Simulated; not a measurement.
# Na2O2, PBE: a self-consistent calculation at fixed positions

Program: an electronic-structure code (development build), plane waves with its own PAW datasets. The cell is a known structure type with other elements put in, at an estimated volume. It was generated, and needn't be a real material.

## Input

Lengths are in Å, energies in eV and positions fractional. Keys for the starting density, mixing and convergence are left out.

```yaml
crystal:
  lattice:
    - [-1.754512, 2.954814, 2.49875]
    - [3.509025, 0.0, 0.0]
    - [1.754512, 2.954814, -2.49875]
  atoms:
    - { symbol: Na, position: [0.25, 0.0, 0.25] }
    - { symbol: Na, position: [0.75, 0.0, 0.75] }
    - { symbol: O, position: [0.375, 0.375, 0.625] }
    - { symbol: O, position: [0.625, 0.625, 0.375] }
kpoints:
  mp_grid: { grid: [5, 6, 5], shift: [0.0, 0.5, 0.0] }
magnetization:
  spin_polarized: false
scf:
  occupations: { method: fermi_dirac }
  lower_state_search: "off"
hamiltonian:
  pseudopotentials: { kind: paw }
  xc: pbe
basis:
  ecutwfc: 420
```

## Result

- Free energy: -4105.5882 eV per cell, -1026.3971 eV per atom (its zero depends on the PAW datasets)
- Energy extrapolated to zero smearing: -4105.5882 eV per cell
- Valence electrons: 30
- k-points at the start of the run: 45
- Spin: not polarised

Electrons near each atom are the smooth valence density's integral over a sphere (radii in Å: Na 1.40, O 0.95). The spheres may overlap, only waves up to 11 Å⁻¹ are summed, and the values aren't ionic charges.

| Atom | Electrons |
|---|---|
| Na 1 | 8.44 |
| Na 2 | 8.44 |
| O 3 | 6.12 |
| O 4 | 6.12 |

Long-wave Fourier components of the smooth valence density, as the integral over the cell of the density times exp(-iG·r), in electrons:

| h k l | d, Å | Re | Im |
|---|---|---|---|
| 0 0 1 | 3.816 | -7.12 | 0.00 |
| 1 0 0 | 3.816 | -7.12 | 0.00 |
| 0 1 1 | 3.017 | 8.89 | 0.00 |
| 1 -1 0 | 3.017 | 8.89 | 0.00 |
| 1 0 1 | 2.955 | -4.54 | 0.00 |
| 0 1 0 | 2.872 | 7.12 | 0.00 |
| 1 -1 -1 | 2.872 | 7.12 | 0.00 |
| 1 0 -1 | 2.499 | 11.6 | 0.00 |
| 0 1 2 | 2.059 | -15.2 | 0.00 |
| 2 -1 0 | 2.059 | -15.2 | 0.00 |
| 1 1 1 | 2.059 | -15.2 | 0.00 |
| 1 -1 1 | 2.059 | -15.2 | 0.00 |
| 1 -1 -2 | 1.925 | -0.28 | 0.00 |
| 2 -1 -1 | 1.925 | -0.28 | 0.00 |

This state isn't known to be the ground state.
